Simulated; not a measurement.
# NH, r2SCAN: a self-consistent calculation at fixed positions

Program: an electronic-structure code (development build), plane waves with its own PAW datasets. The system is an isolated atom, molecule or cluster in a periodic box.

## Input

Lengths are in Å, energies in eV and positions fractional. Keys for the starting density, mixing and convergence are left out.

```yaml
crystal:
  lattice:
    - [10.491053, 0.0, 0.0]
    - [0.0, 9.608378, 0.0]
    - [0.0, 0.0, 9.40079]
  atoms:
    - { symbol: "N", position: [0.452049568, 0.500443335, 0.503228297], spin: 2.0 }
    - { symbol: H, position: [0.547950432, 0.499556665, 0.496771703] }
kpoints:
  mp_grid: { grid: [1, 1, 1], shift: [0.0, 0.0, 0.0] }
magnetization:
  spin_polarized: true
scf:
  occupations: { method: fermi_dirac }
hamiltonian:
  pseudopotentials: { kind: paw }
  xc: r2scan
basis:
  ecutwfc: 500
```

## Result

- Free energy: -397.2864 eV per cell, -198.6432 eV per atom (its zero depends on the PAW datasets)
- Energy extrapolated to zero smearing: -397.2864 eV per cell
- Valence electrons: 6
- k-points at the start of the run: 1
- Spin: collinear
- Total spin moment of the cell: about 2.0 μB

Electrons near each atom are the smooth valence density's integral over a sphere (radii in Å: N 1.02, H 0.66). The spheres may overlap, only waves up to 11 Å⁻¹ are summed, and the values aren't ionic charges. The spin moments are the program's own, from other spheres that don't overlap.

| Atom | Electrons | Spin moment, μB |
|---|---|---|
| N 1 | 4.52 | 0.49 |
| H 2 | 1.00 | -0.01 |

Long-wave Fourier components of the smooth valence density, as its integral over the cell times exp(-iG·r), in electrons:

| h k l | d, Å | Re | Im |
|---|---|---|---|
| 1 0 0 | 10.491 | -5.48 | -1.31 |
| 0 1 0 | 9.608 | -5.73 | 0.01 |
| 0 0 1 | 9.401 | -5.72 | 0.09 |
| 1 1 0 | 7.086 | 5.25 | 1.24 |
| 1 -1 0 | 7.086 | 5.24 | 1.26 |
| 1 0 1 | 7.001 | 5.27 | 1.16 |
| 1 0 -1 | 7.001 | 5.20 | 1.33 |
| 0 1 1 | 6.720 | 5.47 | -0.10 |
| 0 1 -1 | 6.720 | 5.47 | 0.07 |
| 1 1 1 | 5.658 | -5.05 | -1.10 |
| 1 1 -1 | 5.658 | -4.98 | -1.25 |
| 1 -1 1 | 5.658 | -5.04 | -1.12 |
| 1 -1 -1 | 5.658 | -4.96 | -1.27 |
| 2 0 0 | 5.245 | 4.17 | 2.18 |

This state isn't known to be the ground state.
